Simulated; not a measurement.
# Cu2K2F2, r2SCAN: a self-consistent calculation at fixed positions

Program: an electronic-structure code (development build), plane waves with its own PAW datasets. The cell is a known structure type with other elements put in, at an estimated volume. It was generated, and needn't be a real material.

## Input

Lengths are in Å, energies in eV and positions fractional. Keys for the starting density, mixing and convergence are left out.

```yaml
crystal:
  lattice:
    - [2.01205, 3.48497, 0.0]
    - [-2.01205, 3.48497, 0.0]
    - [0.0, 0.0, 8.977534]
  atoms:
    - { symbol: Cu, position: [0.3333, 0.3334, 0.75] }
    - { symbol: Cu, position: [0.6666, 0.6667, 0.25] }
    - { symbol: K, position: [0.0, 0.0, 0.0] }
    - { symbol: K, position: [0.0, 0.0, 0.5] }
    - { symbol: F, position: [0.3333, 0.3334, 0.25] }
    - { symbol: F, position: [0.6666, 0.6667, 0.75] }
kpoints:
  mp_grid: { grid: [5, 5, 2], shift: [0.0, 0.0, 0.0] }
magnetization:
  spin_polarized: false
scf:
  occupations: { method: cold, width: 0.2598 }
  lower_state_search: "off"
hamiltonian:
  pseudopotentials: { kind: paw }
  xc: r2scan
basis:
  ecutwfc: 500
```

## Result

- Free energy: -17965.3616 eV per cell, -2994.2269 eV per atom (its zero depends on the PAW datasets)
- Energy extrapolated to zero smearing: -17965.3562 eV per cell
- Valence electrons: 70
- k-points at the start of the run: 18
- Spin: not polarised

Electrons near each atom are the smooth valence density's integral over a sphere (radii in Å: Cu 1.40, K 1.40, F 0.96). The spheres may overlap, only waves up to 11 Å⁻¹ are summed, and the values aren't ionic charges.

| Atom | Electrons |
|---|---|
| Cu 1 | 18.12 |
| Cu 2 | 18.12 |
| K 3 | 7.86 |
| K 4 | 7.86 |
| F 5 | 6.64 |
| F 6 | 6.64 |

Long-wave Fourier components of the smooth valence density, as its integral over the cell times exp(-iG·r), in electrons:

| h k l | d, Å | Re | Im |
|---|---|---|---|
| 0 0 2 | 4.489 | -33.0 | 0.00 |
| 0 1 0 | 3.485 | -10.0 | 0.01 |
| 1 0 0 | 3.485 | -10.0 | -0.01 |
| 1 1 0 | 3.485 | -10.0 | 0.00 |
| 0 1 1 | 3.249 | 16.3 | -0.01 |
| 0 1 -1 | 3.249 | -16.3 | 0.01 |
| 1 0 1 | 3.249 | 16.3 | 0.01 |
| 1 0 -1 | 3.249 | -16.3 | -0.01 |
| 1 1 1 | 3.249 | -16.3 | 0.00 |
| 1 1 -1 | 3.249 | 16.3 | 0.00 |
| 0 1 2 | 2.753 | 28.5 | -0.01 |
| 0 1 -2 | 2.753 | 28.5 | -0.01 |
| 1 0 2 | 2.753 | 28.5 | 0.01 |
| 1 0 -2 | 2.753 | 28.5 | 0.01 |

This state isn't known to be the ground state.
